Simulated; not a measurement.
# WCl6K2, r2SCAN: a self-consistent calculation at fixed positions

Program: an electronic-structure code (development build), plane waves with its own PAW datasets. The cell is a known structure type with other elements put in, then strained and with its atoms displaced. It was generated, and needn't be a real material.

## Input

Lengths are in Å, energies in eV and positions fractional. Keys for the starting density, mixing and convergence are left out.

```yaml
crystal:
  lattice:
    - [0.03799, 5.129062, 5.082653]
    - [5.051729, 0.014724, 5.105919]
    - [5.106923, 5.207522, -0.04047]
  atoms:
    - { symbol: W, position: [0.991337, 0.005168, 0.994611] }
    - { symbol: Cl, position: [0.79129, 0.208458, 0.234677] }
    - { symbol: Cl, position: [0.233059, 0.754029, 0.239924] }
    - { symbol: Cl, position: [0.233885, 0.773572, 0.745453] }
    - { symbol: Cl, position: [0.767101, 0.228458, 0.774743] }
    - { symbol: Cl, position: [0.24282, 0.240208, 0.748048] }
    - { symbol: Cl, position: [0.760716, 0.753747, 0.242418] }
    - { symbol: K, position: [0.23607, 0.262093, 0.243798] }
    - { symbol: K, position: [0.762718, 0.749628, 0.746985] }
kpoints:
  mp_grid: { grid: [3, 3, 3], shift: [0.5, 0.5, 0.0] }
magnetization:
  spin_polarized: false
scf:
  occupations: { method: cold, width: 0.0116 }
  lower_state_search: "off"
hamiltonian:
  pseudopotentials: { kind: paw }
  xc: r2scan
basis:
  ecutwfc: 500
```

## Result

- Free energy: -19996.7724 eV per cell, -2221.8636 eV per atom (its zero depends on the PAW datasets)
- Energy extrapolated to zero smearing: -19996.7722 eV per cell
- Valence electrons: 74
- k-points at the start of the run: 14
- Spin: not polarised

Electrons near each atom are the smooth valence density's integral over a sphere (radii in Å: W 1.40, Cl 1.28, K 1.40). The spheres may overlap, only waves up to 11 Å⁻¹ are summed, and the values aren't ionic charges.

| Atom | Electrons |
|---|---|
| W 1 | 12.33 |
| Cl 2 | 6.32 |
| Cl 3 | 6.22 |
| Cl 4 | 6.24 |
| Cl 5 | 6.30 |
| Cl 6 | 6.22 |
| Cl 7 | 6.23 |
| K 8 | 7.77 |
| K 9 | 7.77 |

Long-wave Fourier components of the smooth valence density, as its integral over the cell times exp(-iG·r), in electrons:

| h k l | d, Å | Re | Im |
|---|---|---|---|
| 0 0 1 | 5.969 | 13.5 | 0.35 |
| 1 1 1 | 5.907 | 13.8 | 0.69 |
| 0 1 0 | 5.883 | 14.6 | -0.04 |
| 1 0 0 | 5.849 | 16.6 | 0.32 |
| 1 0 1 | 5.160 | 8.22 | 1.05 |
| 1 1 0 | 5.114 | 7.90 | 0.97 |
| 0 1 1 | 5.060 | 8.39 | -0.51 |
| 0 1 -1 | 3.655 | 11.4 | -2.21 |
| 1 1 2 | 3.646 | 11.7 | 1.09 |
| 2 1 1 | 3.610 | 11.5 | 0.33 |
| 1 0 -1 | 3.603 | 11.6 | 1.86 |
| 1 2 1 | 3.591 | 11.7 | -1.04 |
| 1 -1 0 | 3.580 | 12.1 | 2.54 |
| 1 0 2 | 3.131 | 3.06 | 1.09 |

This state isn't known to be the ground state.
